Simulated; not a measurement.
# Br2Tm2O2, PBE +U with spin-orbit coupling: a self-consistent calculation at fixed positions

Program: an electronic-structure code (development build), plane waves with its own PAW datasets. The cell is a known structure type with other elements put in, then strained and with its atoms displaced. It was generated, and needn't be a real material.

## Input

Lengths are in Å, energies in eV and positions fractional. Keys for the starting density, mixing and convergence are left out.

```yaml
crystal:
  lattice:
    - [3.706353, 0.002825, 0.003437]
    - [0.002825, 3.709745, 0.030632]
    - [0.008104, 0.072235, 8.751497]
  atoms:
    - { symbol: Br, position: [0.01427, 0.51964, 0.698717] }
    - { symbol: Br, position: [0.54626, 0.994363, 0.320699] }
    - { symbol: Tm, position: [0.047342, 0.483593, 0.131359], spin: 2, spin_axis: [0.00093, 0.00825, 0.99997] }
    - { symbol: Tm, position: [0.455672, 0.021094, 0.861144], spin: 2, spin_axis: [0.00093, 0.00825, 0.99997] }
    - { symbol: O, position: [0.965025, 0.00196, 0.008754] }
    - { symbol: O, position: [0.487742, 0.464329, 0.99525] }
kpoints:
  mp_grid: { grid: [5, 5, 2], shift: [0.5, 0.5, 0.5] }
magnetization:
  noncollinear: true
  spin_orbit: true
scf:
  occupations: { method: gaussian, width: 0.2126 }
hamiltonian:
  pseudopotentials: { kind: paw_fr }
  xc: pbe
  hubbard:
    projectors: all-electron-ortho-atomic
    sites: [{ species: Tm, l: f, u: 3.98, j: 0.84 }]
basis:
  ecutwfc: 420
```

## Result

- Free energy: -32566.6914 eV per cell, -5427.7819 eV per atom (its zero depends on the PAW datasets)
- Energy extrapolated to zero smearing: -32566.6914 eV per cell
- Valence electrons: 72
- k-points at the start of the run: 50
- Spin: spinor wavefunctions
- Total spin moment of the cell: about (0.1, -0.1, -0.1) μB

Electrons near each atom are the smooth valence density's integral over a sphere (radii in Å: Br 1.40, Tm 1.40, O 0.95). The spheres may overlap, only waves up to 11 Å⁻¹ are summed, and the values aren't ionic charges. The spin moments are the program's own, under a smooth weight round each atom that overlaps its neighbours', so an atom can show some of a neighbour's spin and they needn't add up to the total.

| Atom | Electrons | Spin moment (x, y, z), μB |
|---|---|---|
| Br 1 | 6.19 | 0.00, 0.00, 0.00 |
| Br 2 | 6.13 | 0.00, 0.00, 0.00 |
| Tm 3 | 21.04 | 0.06, 0.02, -0.01 |
| Tm 4 | 20.97 | 0.00, -0.09, -0.06 |
| O 5 | 5.79 | 0.00, 0.00, 0.01 |
| O 6 | 5.84 | 0.01, -0.01, -0.02 |

Eigenvalues of the Hubbard occupation matrices (spin and orbital together):

- Tm 3 4f: 0.02 0.03 1.00 1.00 1.00 1.00 1.00 1.00 1.00 1.00 1.00 1.00 1.00 1.00
- Tm 4 4f: 0.02 0.03 1.00 1.00 1.00 1.00 1.00 1.00 1.00 1.00 1.00 1.00 1.00 1.00

Long-wave Fourier components of the smooth valence density, as its integral over the cell times exp(-iG·r), in electrons:

| h k l | d, Å | Re | Im |
|---|---|---|---|
| 0 0 1 | 8.751 | 35.5 | 0.77 |
| 0 0 2 | 4.375 | -0.51 | 0.37 |
| 0 1 0 | 3.709 | 0.10 | -4.64 |
| 1 0 0 | 3.706 | -0.04 | -8.38 |
| 0 1 1 | 3.436 | -0.78 | 13.9 |
| 1 0 1 | 3.415 | 2.02 | -23.9 |
| 1 0 -1 | 3.411 | -0.50 | 12.0 |
| 0 1 -1 | 3.395 | -1.05 | -21.7 |
| 0 0 3 | 2.917 | -11.8 | -3.04 |
| 0 1 2 | 2.853 | -0.30 | 31.8 |
| 1 0 2 | 2.831 | -0.13 | -31.5 |
| 1 0 -2 | 2.825 | 1.65 | 34.2 |
| 0 1 -2 | 2.807 | -1.46 | -33.1 |
| 1 1 0 | 2.624 | -24.4 | 3.76 |

This state isn't known to be the ground state. An open f shell has many self-consistent states, and a run often ends in a higher one.
